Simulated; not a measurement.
# W3GaFe, PBE0 with spin-orbit coupling: a self-consistent calculation at fixed positions

Program: an electronic-structure code (development build), plane waves with its own PAW datasets. The cell is a known structure type with other elements put in, at an estimated volume. It was generated, and needn't be a real material.

## Input

Lengths are in Å, energies in eV and positions fractional. Keys for the starting density, mixing and convergence are left out.

```yaml
crystal:
  lattice:
    - [4.40096, 0.0, 0.0]
    - [0.0, 4.40096, 0.0]
    - [0.0, 0.0, 4.40096]
  atoms:
    - { symbol: W, position: [0.0, 0.5, 0.5], spin: 1, spin_axis: [0.0, 0.0, 1.0] }
    - { symbol: W, position: [0.5, 0.0, 0.5], spin: 1, spin_axis: [0.0, 0.0, 1.0] }
    - { symbol: W, position: [0.5, 0.5, 0.0], spin: 1, spin_axis: [0.0, 0.0, 1.0] }
    - { symbol: Ga, position: [0.5, 0.5, 0.5] }
    - { symbol: Fe, position: [0.0, 0.0, 0.0], spin: 4, spin_axis: [0.0, 0.0, 1.0] }
kpoints:
  mp_grid: { grid: [2, 2, 2], shift: [0, 0, 0] }
magnetization:
  noncollinear: true
  spin_orbit: true
scf:
  occupations: { method: fermi_dirac }
hamiltonian:
  pseudopotentials: { kind: paw_fr }
  xc: pbe0
basis:
  ecutwfc: 420
```

## Result

The hybrid ran on the mesh above. Its free energy and density were then corrected to a 4×4×4 mesh, by adding the change that a PBE run showed between the two meshes.

- Free energy: -39419.5529 eV per cell, -7883.9106 eV per atom (its zero depends on the PAW datasets)
- Valence electrons: 71
- Spin: spinor wavefunctions
- Total spin moment of the cell: about (0.0, 0.0, 2.5) μB

Electrons near each atom are the smooth valence density's integral over a sphere (radii in Å: W 1.40, Ga 1.40, Fe 1.40). The spheres may overlap, only waves up to 11 Å⁻¹ are summed, and the values aren't ionic charges. The spin moments are the program's own, under a smooth weight round each atom that overlaps its neighbours', so an atom can show some of a neighbour's spin and they needn't add up to the total.

| Atom | Electrons | Spin moment (x, y, z), μB |
|---|---|---|
| W 1 | 12.50 | 0.00, 0.00, -0.29 |
| W 2 | 12.50 | 0.00, 0.00, -0.29 |
| W 3 | 12.47 | 0.00, 0.00, 0.28 |
| Ga 4 | 14.78 | 0.00, 0.00, -0.01 |
| Fe 5 | 14.97 | 0.00, 0.00, 3.42 |

Long-wave Fourier components of the smooth valence density, as its integral over the cell times exp(-iG·r), in electrons:

| h k l | d, Å | Re | Im |
|---|---|---|---|
| 0 0 1 | 4.401 | -7.56 | 0.00 |
| 0 1 0 | 4.401 | -7.56 | 0.00 |
| 1 0 0 | 4.401 | -7.56 | 0.00 |
| 0 1 1 | 3.112 | 13.3 | 0.00 |
| 0 1 -1 | 3.112 | 13.3 | 0.00 |
| 1 0 1 | 3.112 | 13.3 | 0.00 |
| 1 0 -1 | 3.112 | 13.3 | 0.00 |
| 1 1 0 | 3.112 | 13.3 | 0.00 |
| 1 -1 0 | 3.112 | 13.3 | 0.00 |
| 1 1 1 | 2.541 | 19.3 | 0.00 |
| 1 1 -1 | 2.541 | 19.3 | 0.00 |
| 1 -1 1 | 2.541 | 19.3 | 0.00 |
| 1 -1 -1 | 2.541 | 19.3 | 0.00 |
| 0 0 2 | 2.200 | 30.5 | 0.00 |

This state isn't known to be the ground state.
